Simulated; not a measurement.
# Se3, r2SCAN with spin-orbit coupling: a self-consistent calculation at fixed positions

Program: an electronic-structure code (development build), plane waves with its own PAW datasets. The cell is a known structure type with other elements put in, at an estimated volume. It was generated, and needn't be a real material.

## Input

Lengths are in Å, energies in eV and positions fractional. Keys for the starting density, mixing and convergence are left out.

```yaml
crystal:
  lattice:
    - [0.0, 4.342065, 0.0]
    - [3.876673, -2.171032, 0.0]
    - [-0.119438, 0.0, -3.623286]
  atoms:
    - { symbol: Se, position: [0.324, 0.648, 0.325] }
    - { symbol: Se, position: [0.676, 0.352, 0.675] }
    - { symbol: Se, position: [0.0, 0.0, 0.0] }
kpoints:
  mp_grid: { grid: [5, 5, 5], shift: [0.0, 0.5, 0.5] }
magnetization:
  noncollinear: true
  spin_orbit: true
scf:
  occupations: { method: gaussian, width: 0.0115 }
hamiltonian:
  pseudopotentials: { kind: paw_fr }
  xc: r2scan
basis:
  ecutwfc: 500
```

## Result

- Free energy: -16423.2720 eV per cell, -5474.4240 eV per atom (its zero depends on the PAW datasets)
- Energy extrapolated to zero smearing: -16423.2720 eV per cell
- Valence electrons: 48
- k-points at the start of the run: 39
- Spin: spinor wavefunctions, with every site's spin moment under 0.01 μB

Electrons near each atom are the smooth valence density's integral over a sphere (radii in Å: Se 1.40). The spheres may overlap, only waves up to 11 Å⁻¹ are summed, and the values aren't ionic charges.

| Atom | Electrons |
|---|---|
| Se 1 | 14.78 |
| Se 2 | 14.78 |
| Se 3 | 14.78 |

Long-wave Fourier components of the smooth valence density, as its integral over the cell times exp(-iG·r), in electrons:

| h k l | d, Å | Re | Im |
|---|---|---|---|
| 0 1 0 | 3.875 | -2.41 | 0.00 |
| 1 0 0 | 3.788 | 1.26 | 0.00 |
| 1 -1 0 | 3.788 | 1.26 | 0.00 |
| 0 0 1 | 3.623 | 1.11 | 0.00 |
| 0 1 -1 | 2.691 | 1.13 | 0.00 |
| 1 0 -1 | 2.640 | 29.6 | 0.00 |
| 1 -1 1 | 2.640 | 29.6 | 0.00 |
| 0 1 1 | 2.604 | 29.0 | 0.00 |
| 1 0 1 | 2.598 | -1.82 | 0.00 |
| 1 -1 -1 | 2.598 | -1.82 | 0.00 |
| 1 1 0 | 2.220 | 25.6 | 0.00 |
| 1 -2 0 | 2.220 | 25.6 | 0.00 |
| 2 -1 0 | 2.171 | 25.3 | 0.00 |
| 0 2 0 | 1.937 | 3.27 | 0.00 |

This state isn't known to be the ground state.
